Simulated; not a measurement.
# K2OsBr6, r2SCAN: a self-consistent calculation at fixed positions

Program: an electronic-structure code (development build), plane waves with its own PAW datasets. The cell is strained, with displaced atoms. It was generated, and needn't be a real material.

## Input

Lengths are in Å, energies in eV and positions fractional. Keys for the starting density, mixing and convergence are left out.

```yaml
crystal:
  lattice:
    - [-0.295491, 5.393317, 5.333075]
    - [5.231167, -0.197094, 5.234678]
    - [5.010467, 5.074219, 0.023607]
  atoms:
    - { symbol: K, position: [0.249098, 0.251349, 0.243841] }
    - { symbol: K, position: [0.756146, 0.748786, 0.751338] }
    - { symbol: Os, position: [0.007877, 0.004503, 0.992224] }
    - { symbol: Br, position: [0.762297, 0.242926, 0.245844] }
    - { symbol: Br, position: [0.241822, 0.759548, 0.252401] }
    - { symbol: Br, position: [0.249599, 0.757868, 0.750876] }
    - { symbol: Br, position: [0.7477, 0.24578, 0.758524] }
    - { symbol: Br, position: [0.23724, 0.253097, 0.744801] }
    - { symbol: Br, position: [0.763985, 0.75653, 0.235255] }
kpoints:
  mp_grid: { grid: [3, 3, 3], shift: [0.5, 0.0, 0.5] }
magnetization:
  spin_polarized: false
scf:
  occupations: { method: fermi_dirac }
  lower_state_search: "off"
hamiltonian:
  pseudopotentials: { kind: paw }
  xc: r2scan
basis:
  ecutwfc: 500
```

## Result

- Free energy: -31248.4046 eV per cell, -3472.0450 eV per atom (its zero depends on the PAW datasets)
- Energy extrapolated to zero smearing: -31248.2550 eV per cell
- Valence electrons: 76
- k-points at the start of the run: 14
- Spin: not polarised

Electrons near each atom are the smooth valence density's integral over a sphere (radii in Å: K 1.40, Os 1.40, Br 1.40). The spheres may overlap, only waves up to 11 Å⁻¹ are summed, and the values aren't ionic charges.

| Atom | Electrons |
|---|---|
| K 1 | 7.77 |
| K 2 | 7.77 |
| Os 3 | 14.45 |
| Br 4 | 6.06 |
| Br 5 | 6.05 |
| Br 6 | 6.07 |
| Br 7 | 6.05 |
| Br 8 | 6.09 |
| Br 9 | 6.07 |

Long-wave Fourier components of the smooth valence density, as the integral over the cell of the density times exp(-iG·r), in electrons:

| h k l | d, Å | Re | Im |
|---|---|---|---|
| 1 0 0 | 6.379 | 15.8 | -0.66 |
| 0 1 0 | 6.224 | 14.8 | -0.39 |
| 1 1 1 | 5.923 | 13.9 | -0.35 |
| 0 0 1 | 5.889 | 14.6 | 0.65 |
| 1 0 1 | 5.312 | 9.38 | 0.36 |
| 1 1 0 | 5.271 | 9.41 | -0.67 |
| 0 1 1 | 5.250 | 9.37 | -0.22 |
| 1 -1 0 | 3.929 | 14.9 | -0.35 |
| 2 1 1 | 3.783 | 14.6 | -1.93 |
| 1 0 -1 | 3.743 | 14.6 | -0.01 |
| 0 1 -1 | 3.701 | 14.5 | -0.52 |
| 1 2 1 | 3.696 | 14.5 | -0.65 |
| 1 1 2 | 3.565 | 14.2 | 1.58 |
| 2 0 1 | 3.312 | 10.1 | -0.48 |

This state isn't known to be the ground state.
